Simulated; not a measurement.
# Se4Cu2Br2, PBE: a self-consistent calculation at fixed positions

Program: an electronic-structure code (development build), plane waves with its own PAW datasets. The cell is a known structure type with other elements put in, then strained and with its atoms displaced. It was generated, and needn't be a real material.

## Input

Lengths are in Å, energies in eV and positions fractional. Keys for the starting density, mixing and convergence are left out.

```yaml
crystal:
  lattice:
    - [-0.01671, 6.060982, -0.056736]
    - [6.031313, -0.01671, 0.113308]
    - [2.89714, 3.077296, -5.790567]
  atoms:
    - { symbol: Se, position: [0.405226, 0.420857, 0.746592] }
    - { symbol: Se, position: [0.595996, 0.117698, 0.297823] }
    - { symbol: Se, position: [0.873508, 0.855379, 0.768998] }
    - { symbol: Se, position: [0.113229, 0.574917, 0.247925] }
    - { symbol: Cu, position: [0.99459, 0.982013, 0.022893] }
    - { symbol: Cu, position: [0.766662, 0.209718, 0.496057] }
    - { symbol: Br, position: [0.523001, 0.472146, 0.996075] }
    - { symbol: Br, position: [0.25771, 0.74123, 0.50145] }
kpoints:
  mp_grid: { grid: [4, 4, 3], shift: [0.0, 0.5, 0.5] }
magnetization:
  spin_polarized: false
scf:
  occupations: { method: fermi_dirac }
  lower_state_search: "off"
hamiltonian:
  pseudopotentials: { kind: paw }
  xc: pbe
basis:
  ecutwfc: 420
```

## Result

- Free energy: -40687.7450 eV per cell, -5085.9681 eV per atom (its zero depends on the PAW datasets)
- Energy extrapolated to zero smearing: -40687.6452 eV per cell
- Valence electrons: 116
- k-points at the start of the run: 24
- Spin: not polarised

Electrons near each atom are the smooth valence density's integral over a sphere (radii in Å: Se 1.40, Cu 1.40, Br 1.40). The spheres may overlap, only waves up to 11 Å⁻¹ are summed, and the values aren't ionic charges.

| Atom | Electrons |
|---|---|
| Se 1 | 14.93 |
| Se 2 | 14.97 |
| Se 3 | 14.93 |
| Se 4 | 14.87 |
| Cu 5 | 18.09 |
| Cu 6 | 18.42 |
| Br 7 | 6.19 |
| Br 8 | 6.09 |

Long-wave Fourier components of the smooth valence density, as its integral over the cell times exp(-iG·r), in electrons:

| h k l | d, Å | Re | Im |
|---|---|---|---|
| 0 0 1 | 5.815 | -2.84 | -2.28 |
| 0 1 0 | 5.436 | 10.3 | -9.19 |
| 1 0 1 | 5.416 | 12.3 | -15.9 |
| 1 0 0 | 5.334 | 11.1 | 14.3 |
| 0 1 1 | 5.271 | -1.05 | 13.1 |
| 1 -1 0 | 4.285 | 1.03 | 4.68 |
| 1 1 1 | 4.263 | 0.49 | 7.17 |
| 1 -1 1 | 3.517 | 42.5 | 36.7 |
| 1 1 0 | 3.460 | 34.0 | 49.2 |
| 1 1 2 | 3.416 | 31.2 | -42.7 |
| 1 -1 -1 | 3.385 | 38.8 | -51.2 |
| 0 1 -1 | 3.318 | 12.4 | 19.4 |
| 1 0 2 | 3.294 | 6.84 | 5.76 |
| 1 0 -1 | 3.238 | 16.9 | -8.34 |

This state isn't known to be the ground state.
